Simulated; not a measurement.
# Ti8Ge16, a composed functional: a self-consistent calculation at fixed positions

Program: an electronic-structure code (development build), plane waves with its own PAW datasets. The cell is strained, with displaced atoms. It was generated, and needn't be a real material.

## Input

Lengths are in Å, energies in eV and positions fractional. Keys for the starting density, mixing and convergence are left out.

```yaml
crystal:
  lattice:
    - [-4.425546, 2.398292, 0.046616]
    - [-0.188296, -4.969112, 8.695821]
    - [4.375082, 4.787302, 4.144392]
  atoms:
    - { symbol: Ti, position: [0.975511, 0.998835, 0.006915] }
    - { symbol: Ti, position: [0.952081, 0.496352, 0.997087] }
    - { symbol: Ti, position: [0.507173, 0.735071, 0.500414] }
    - { symbol: Ti, position: [0.52321, 0.251829, 0.514045] }
    - { symbol: Ti, position: [0.383901, 0.815977, 0.874053] }
    - { symbol: Ti, position: [0.355272, 0.31381, 0.883205] }
    - { symbol: Ti, position: [0.916523, 0.067682, 0.39096] }
    - { symbol: Ti, position: [0.87508, 0.561276, 0.369798] }
    - { symbol: Ge, position: [0.00415, 0.163045, 0.664651] }
    - { symbol: Ge, position: [0.997267, 0.67468, 0.650132] }
    - { symbol: Ge, position: [0.540585, 0.911202, 0.179404] }
    - { symbol: Ge, position: [0.534092, 0.408361, 0.181239] }
    - { symbol: Ge, position: [0.489013, 0.583565, 0.841845] }
    - { symbol: Ge, position: [0.478229, 0.093145, 0.824632] }
    - { symbol: Ge, position: [0.99426, 0.344401, 0.341764] }
    - { symbol: Ge, position: [0.00106, 0.830163, 0.33979] }
    - { symbol: Ge, position: [0.407673, 0.638598, 0.228325] }
    - { symbol: Ge, position: [0.380378, 0.150406, 0.217575] }
    - { symbol: Ge, position: [0.852401, 0.888333, 0.700536] }
    - { symbol: Ge, position: [0.891854, 0.379212, 0.70584] }
    - { symbol: Ge, position: [0.391929, 0.491478, 0.546468] }
    - { symbol: Ge, position: [0.339133, 0.995356, 0.528536] }
    - { symbol: Ge, position: [0.870621, 0.24081, 0.044437] }
    - { symbol: Ge, position: [0.913301, 0.72276, 0.049422] }
kpoints:
  mp_grid: { grid: [4, 2, 3], shift: [0.5, 0.5, 0.5] }
magnetization:
  spin_polarized: false
scf:
  occupations: { method: fermi_dirac }
  lower_state_search: "off"
hamiltonian:
  pseudopotentials: { kind: paw }
  xc: { exchange: r2scan, correlation: pbe }
basis:
  ecutwfc: 500
```

## Result

- Free energy: -88875.9954 eV per cell, -3703.1665 eV per atom (its zero depends on the PAW datasets)
- Energy extrapolated to zero smearing: -88875.8381 eV per cell
- Valence electrons: 320
- k-points at the start of the run: 12
- Spin: not polarised

Electrons near each atom are the smooth valence density's integral over a sphere (radii in Å: Ti 1.40, Ge 1.40). The spheres may overlap, only waves up to 11 Å⁻¹ are summed, and the values aren't ionic charges.

| Atom | Electrons |
|---|---|
| Ti 1 | 10.91 |
| Ti 2 | 11.08 |
| Ti 3 | 11.22 |
| Ti 4 | 11.19 |
| Ti 5 | 10.94 |
| Ti 6 | 11.12 |
| Ti 7 | 11.22 |
| Ti 8 | 11.22 |
| Ge 9 | 13.37 |
| Ge 10 | 13.23 |
| Ge 11 | 13.14 |
| Ge 12 | 13.36 |
| Ge 13 | 13.23 |
| Ge 14 | 13.22 |
| Ge 15 | 13.30 |
| Ge 16 | 13.30 |
| Ge 17 | 13.26 |
| Ge 18 | 13.18 |
| Ge 19 | 13.18 |
| Ge 20 | 13.29 |
| Ge 21 | 13.32 |
| Ge 22 | 13.31 |
| Ge 23 | 13.21 |
| Ge 24 | 13.21 |

Long-wave Fourier components of the smooth valence density, as its integral over the cell times exp(-iG·r), in electrons:

| h k l | d, Å | Re | Im |
|---|---|---|---|
| 0 1 0 | 9.730 | -3.48 | -2.18 |
| 0 0 1 | 7.497 | -7.96 | -2.52 |
| 0 1 1 | 6.285 | 0.85 | 1.06 |
| 0 1 -1 | 5.644 | -4.54 | -4.52 |
| 0 2 0 | 4.865 | -4.84 | -2.67 |
| 1 0 0 | 4.846 | 2.90 | 6.83 |
| 1 -1 0 | 4.705 | 5.55 | -4.97 |
| 1 -1 -1 | 4.454 | 0.29 | 0.16 |
| 1 0 -1 | 4.434 | -7.84 | 3.81 |
| 0 2 1 | 4.305 | 0.55 | 2.71 |
| 1 1 0 | 4.044 | 2.33 | -5.80 |
| 0 2 -1 | 3.889 | -11.2 | 2.32 |
| 1 -2 0 | 3.810 | 1.18 | -15.5 |
| 1 0 1 | 3.782 | -3.35 | 13.1 |

This state isn't known to be the ground state.
